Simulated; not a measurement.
# SrF6Cr, PBEsol with spin-orbit coupling: a self-consistent calculation at fixed positions

Program: an electronic-structure code (development build), plane waves with its own PAW datasets. The cell is strained, with displaced atoms. It was generated, and needn't be a real material.

## Input

Lengths are in Å, energies in eV and positions fractional. Keys for the starting density, mixing and convergence are left out.

```yaml
crystal:
  lattice:
    - [3.611874, 2.034364, 2.358749]
    - [-3.628529, 2.047315, 2.37301]
    - [0.002888, -3.984509, 2.278712]
  atoms:
    - { symbol: Sr, position: [0.505863, 0.495902, 0.500877] }
    - { symbol: F, position: [0.269502, 0.892177, 0.260093] }
    - { symbol: F, position: [0.262344, 0.255816, 0.906859] }
    - { symbol: F, position: [0.861981, 0.270391, 0.241529] }
    - { symbol: F, position: [0.743554, 0.115413, 0.729287] }
    - { symbol: F, position: [0.124073, 0.725844, 0.723847] }
    - { symbol: F, position: [0.747439, 0.746773, 0.117238] }
    - { symbol: Cr, position: [0.017432, 0.993933, 0.007105], spin: 3, spin_axis: [0.75729, 0.42654, 0.49455] }
kpoints:
  mp_grid: { grid: [4, 4, 4], shift: [0.5, 0.0, 0.0] }
magnetization:
  noncollinear: true
  spin_orbit: true
scf:
  occupations: { method: fermi_dirac }
hamiltonian:
  pseudopotentials: { kind: paw_fr }
  xc: pbesol
basis:
  ecutwfc: 420
```

## Result

- Free energy: -11651.6146 eV per cell, -1456.4518 eV per atom (its zero depends on the PAW datasets)
- Energy extrapolated to zero smearing: -11651.5455 eV per cell
- Valence electrons: 66
- k-points at the start of the run: 64
- Spin: spinor wavefunctions
- Total spin moment of the cell: about (0.3, 1.4, 1.4) μB

Electrons near each atom are the smooth valence density's integral over a sphere (radii in Å: Sr 1.40, F 0.96, Cr 1.40). The spheres may overlap, only waves up to 11 Å⁻¹ are summed, and the values aren't ionic charges. The spin moments are the program's own, under a smooth weight round each atom that overlaps its neighbours', so an atom can show some of a neighbour's spin and they needn't add up to the total.

| Atom | Electrons | Spin moment (x, y, z), μB |
|---|---|---|
| Sr 1 | 7.94 | 0.00, 0.00, 0.00 |
| F 2 | 6.74 | 0.04, 0.14, 0.15 |
| F 3 | 6.75 | 0.03, 0.14, 0.14 |
| F 4 | 6.69 | 0.02, 0.08, 0.08 |
| F 5 | 6.69 | 0.02, 0.07, 0.07 |
| F 6 | 6.70 | 0.02, 0.09, 0.10 |
| F 7 | 6.73 | 0.03, 0.11, 0.12 |
| Cr 8 | 15.55 | 0.29, 1.18, 1.25 |

Long-wave Fourier components of the smooth valence density, as its integral over the cell times exp(-iG·r), in electrons:

| h k l | d, Å | Re | Im |
|---|---|---|---|
| 0 1 0 | 4.692 | 12.1 | -0.03 |
| 1 0 0 | 4.668 | 11.5 | -0.45 |
| 0 0 1 | 4.505 | 12.5 | -1.30 |
| 1 -1 0 | 3.620 | 9.20 | -2.24 |
| 0 1 -1 | 3.517 | 11.2 | -0.19 |
| 1 0 -1 | 3.506 | 10.4 | -1.44 |
| 1 1 0 | 3.067 | 16.4 | -0.28 |
| 0 1 1 | 3.035 | 15.9 | -1.72 |
| 1 0 1 | 3.029 | 16.8 | -1.07 |
| 1 -1 1 | 2.822 | 12.4 | -1.47 |
| 1 -1 -1 | 2.822 | 15.2 | -0.19 |
| 1 1 -1 | 2.796 | 12.3 | -1.72 |
| 0 2 0 | 2.346 | -5.70 | 0.61 |
| 1 1 1 | 2.336 | -18.8 | -0.93 |

This state isn't known to be the ground state.
